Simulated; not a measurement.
# S4GaInCd, PBE: a self-consistent calculation at fixed positions

Program: an electronic-structure code (development build), plane waves with its own PAW datasets. The cell is disordered. It was generated, and needn't be a real material.

## Input

Lengths are in Å, energies in eV and positions fractional. Keys for the starting density, mixing and convergence are left out.

```yaml
crystal:
  lattice:
    - [5.465654, 0.93673, 0.00147]
    - [0.065605, 5.519912, 0.58326]
    - [0.208627, 0.379612, 5.922305]
  atoms:
    - { symbol: S, position: [0.477055, 0.969973, 0.484346] }
    - { symbol: S, position: [0.609933, 0.112349, 0.040269] }
    - { symbol: Ga, position: [0.996266, 0.012922, 0.687146] }
    - { symbol: In, position: [0.931118, 0.544337, 0.402844] }
    - { symbol: Cd, position: [0.678056, 0.620848, 0.896127] }
    - { symbol: S, position: [0.447975, 0.46521, 0.350799] }
    - { symbol: S, position: [0.195072, 0.917149, 0.134141] }
kpoints:
  mp_grid: { grid: [4, 4, 3], shift: [0.0, 0.5, 0.0] }
magnetization:
  spin_polarized: false
scf:
  occupations: { method: fermi_dirac }
  lower_state_search: "off"
hamiltonian:
  pseudopotentials: { kind: paw }
  xc: pbe
basis:
  ecutwfc: 420
```

## Result

- Free energy: -21240.7638 eV per cell, -3034.3948 eV per atom (its zero depends on the PAW datasets)
- Energy extrapolated to zero smearing: -21240.6843 eV per cell
- Valence electrons: 70
- k-points at the start of the run: 24
- Spin: not polarised

Electrons near each atom are the smooth valence density's integral over a sphere (radii in Å: S 1.32, Ga 1.40, In 1.40, Cd 1.40). The spheres may overlap, only waves up to 11 Å⁻¹ are summed, and the values aren't ionic charges.

| Atom | Electrons |
|---|---|
| S 1 | 4.98 |
| S 2 | 4.98 |
| Ga 3 | 11.56 |
| In 4 | 11.26 |
| Cd 5 | 18.53 |
| S 6 | 5.02 |
| S 7 | 4.98 |

Long-wave Fourier components of the smooth valence density, as its integral over the cell times exp(-iG·r), in electrons:

| h k l | d, Å | Re | Im |
|---|---|---|---|
| 0 0 1 | 5.852 | 0.93 | 5.97 |
| 1 0 0 | 5.454 | 2.33 | 16.8 |
| 0 1 0 | 5.387 | -3.92 | 13.0 |
| 0 1 1 | 4.332 | -6.31 | 12.9 |
| 1 1 0 | 4.219 | -1.76 | -15.2 |
| 1 0 1 | 4.022 | -22.1 | 12.6 |
| 1 0 -1 | 3.959 | -2.80 | 5.67 |
| 0 1 -1 | 3.676 | 1.55 | -1.46 |
| 1 1 1 | 3.675 | 11.3 | -0.77 |
| 1 -1 0 | 3.537 | 13.3 | -12.5 |
| 1 1 -1 | 3.215 | -6.67 | -15.0 |
| 1 -1 -1 | 3.166 | 12.3 | -21.1 |
| 0 0 2 | 2.926 | 3.33 | 12.5 |
| 1 -1 1 | 2.905 | 7.03 | 15.9 |

This state isn't known to be the ground state.
